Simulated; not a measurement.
# Ca3Al7Ag2, PBE with spin-orbit coupling: a self-consistent calculation at fixed positions

Program: an electronic-structure code (development build), plane waves with its own PAW datasets. The cell is strained, with displaced atoms. It was generated, and needn't be a real material.

## Input

Lengths are in Å, energies in eV and positions fractional. Keys for the starting density, mixing and convergence are left out.

```yaml
crystal:
  lattice:
    - [2.876373, 4.970248, -0.002608]
    - [-2.780655, 4.914986, -0.017053]
    - [-0.008931, -3.313133, 8.765667]
  atoms:
    - { symbol: Ca, position: [0.14951, 0.111615, 0.416231] }
    - { symbol: Ca, position: [0.877828, 0.895196, 0.590095] }
    - { symbol: Al, position: [0.545005, 0.557535, 0.269792] }
    - { symbol: Al, position: [0.111287, 0.557063, 0.263655] }
    - { symbol: Al, position: [0.596077, 0.056733, 0.263865] }
    - { symbol: Al, position: [0.907159, 0.398203, 0.733839] }
    - { symbol: Al, position: [0.439909, 0.427851, 0.736049] }
    - { symbol: Al, position: [0.419522, 0.920082, 0.730072] }
    - { symbol: Al, position: [0.479389, 0.539259, 0.50815] }
    - { symbol: Ca, position: [0.97185, 0.992703, 0.006034] }
    - { symbol: Ag, position: [0.246366, 0.327926, 0.984031] }
    - { symbol: Ag, position: [0.640751, 0.695247, 0.993152] }
kpoints:
  mp_grid: { grid: [4, 4, 2], shift: [0.5, 0.0, 0.5] }
magnetization:
  noncollinear: true
  spin_orbit: true
scf:
  occupations: { method: fermi_dirac }
hamiltonian:
  pseudopotentials: { kind: paw_fr }
  xc: pbe
basis:
  ecutwfc: 420
```

## Result

- Free energy: -24400.6952 eV per cell, -2033.3913 eV per atom (its zero depends on the PAW datasets)
- Energy extrapolated to zero smearing: -24400.6060 eV per cell
- Valence electrons: 89
- k-points at the start of the run: 16
- Spin: spinor wavefunctions, with every site's spin moment under 0.01 μB

Electrons near each atom are the smooth valence density's integral over a sphere (radii in Å: Ca 1.40, Al 1.40, Ag 1.40). The spheres may overlap, only waves up to 11 Å⁻¹ are summed, and the values aren't ionic charges.

| Atom | Electrons |
|---|---|
| Ca 1 | 8.58 |
| Ca 2 | 8.59 |
| Al 3 | 2.17 |
| Al 4 | 2.15 |
| Al 5 | 2.06 |
| Al 6 | 2.20 |
| Al 7 | 2.15 |
| Al 8 | 2.19 |
| Al 9 | 2.40 |
| Ca 10 | 8.38 |
| Ag 11 | 18.13 |
| Ag 12 | 18.11 |

Long-wave Fourier components of the smooth valence density, as its integral over the cell times exp(-iG·r), in electrons:

| h k l | d, Å | Re | Im |
|---|---|---|---|
| 0 0 1 | 8.759 | 25.3 | 2.67 |
| 1 0 0 | 4.867 | 2.74 | -3.56 |
| 1 1 -1 | 4.860 | -12.8 | -3.37 |
| 0 1 0 | 4.781 | 2.09 | 1.13 |
| 1 0 -1 | 4.629 | -4.82 | -1.11 |
| 1 1 0 | 4.619 | -13.6 | -4.99 |
| 0 1 -1 | 4.575 | -10.8 | 2.11 |
| 0 0 2 | 4.380 | 37.6 | 3.40 |
| 1 0 1 | 3.959 | -12.3 | -1.15 |
| 1 1 -2 | 3.957 | -23.6 | -0.24 |
| 0 1 1 | 3.899 | -15.5 | 0.39 |
| 1 0 -2 | 3.599 | -7.99 | -0.55 |
| 1 1 1 | 3.593 | -19.7 | -4.98 |
| 0 1 -2 | 3.583 | -7.97 | 4.03 |

This state isn't known to be the ground state.
